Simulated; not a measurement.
# Tl2Ga2Se4, a composed functional: a self-consistent calculation at fixed positions

Program: an electronic-structure code (development build), plane waves with its own PAW datasets. The cell is strained, with displaced atoms. It was generated, and needn't be a real material.

## Input

Lengths are in Å, energies in eV and positions fractional. Keys for the starting density, mixing and convergence are left out.

```yaml
crystal:
  lattice:
    - [0.003331, -0.039247, 6.324277]
    - [3.890853, -3.929295, 3.188855]
    - [3.878826, 3.920599, -3.184674]
  atoms:
    - { symbol: Tl, position: [0.250874, 0.979825, 0.0047] }
    - { symbol: Tl, position: [0.721821, 0.961006, 0.011728] }
    - { symbol: Ga, position: [0.730195, 0.518696, 0.489154] }
    - { symbol: Ga, position: [0.185206, 0.55713, 0.473576] }
    - { symbol: Se, position: [0.647478, 0.512975, 0.833111] }
    - { symbol: Se, position: [0.102138, 0.145237, 0.442427] }
    - { symbol: Se, position: [0.392044, 0.455901, 0.208385] }
    - { symbol: Se, position: [0.841008, 0.840197, 0.536372] }
kpoints:
  mp_grid: { grid: [4, 3, 3], shift: [0.0, 0.5, 0.0] }
magnetization:
  spin_polarized: false
scf:
  occupations: { method: methfessel_paxton, width: 0.022 }
  lower_state_search: "off"
hamiltonian:
  pseudopotentials: { kind: paw }
  xc:
    exchange: { pbe: { weight: 1.0, kappa: 0.708, mu: 0.184 } }
    correlation: pbe
basis:
  ecutwfc: 420
```

## Result

- Free energy: -52094.5938 eV per cell, -6511.8242 eV per atom (its zero depends on the PAW datasets)
- Energy extrapolated to zero smearing: -52094.5938 eV per cell
- Valence electrons: 116
- k-points at the start of the run: 19
- Spin: not polarised

Electrons near each atom are the smooth valence density's integral over a sphere (radii in Å: Tl 1.40, Ga 1.40, Se 1.40). The spheres may overlap, only waves up to 11 Å⁻¹ are summed, and the values aren't ionic charges.

| Atom | Electrons |
|---|---|
| Tl 1 | 11.22 |
| Tl 2 | 11.26 |
| Ga 3 | 12.45 |
| Ga 4 | 12.20 |
| Se 5 | 15.02 |
| Se 6 | 14.96 |
| Se 7 | 15.24 |
| Se 8 | 15.19 |

Long-wave Fourier components of the smooth valence density, as its integral over the cell times exp(-iG·r), in electrons:

| h k l | d, Å | Re | Im |
|---|---|---|---|
| 0 1 0 | 5.514 | -12.8 | 7.11 |
| 0 0 1 | 5.502 | -17.8 | -6.87 |
| 1 1 -1 | 4.945 | -6.01 | -0.49 |
| 1 1 0 | 4.907 | 6.37 | -2.57 |
| 1 0 -1 | 4.902 | -5.27 | -1.80 |
| 1 0 0 | 4.885 | 0.63 | 6.30 |
| 0 1 -1 | 3.905 | 22.7 | -3.81 |
| 0 1 1 | 3.885 | 4.12 | -1.86 |
| 2 1 -1 | 3.162 | 11.9 | -2.05 |
| 1 2 -1 | 3.072 | 36.3 | 5.01 |
| 1 1 -2 | 3.067 | -38.0 | -7.73 |
| 1 2 0 | 3.058 | -32.8 | -7.01 |
| 1 0 -2 | 3.052 | 24.3 | 2.91 |
| 1 -1 0 | 3.042 | 34.4 | -3.29 |

This state isn't known to be the ground state.
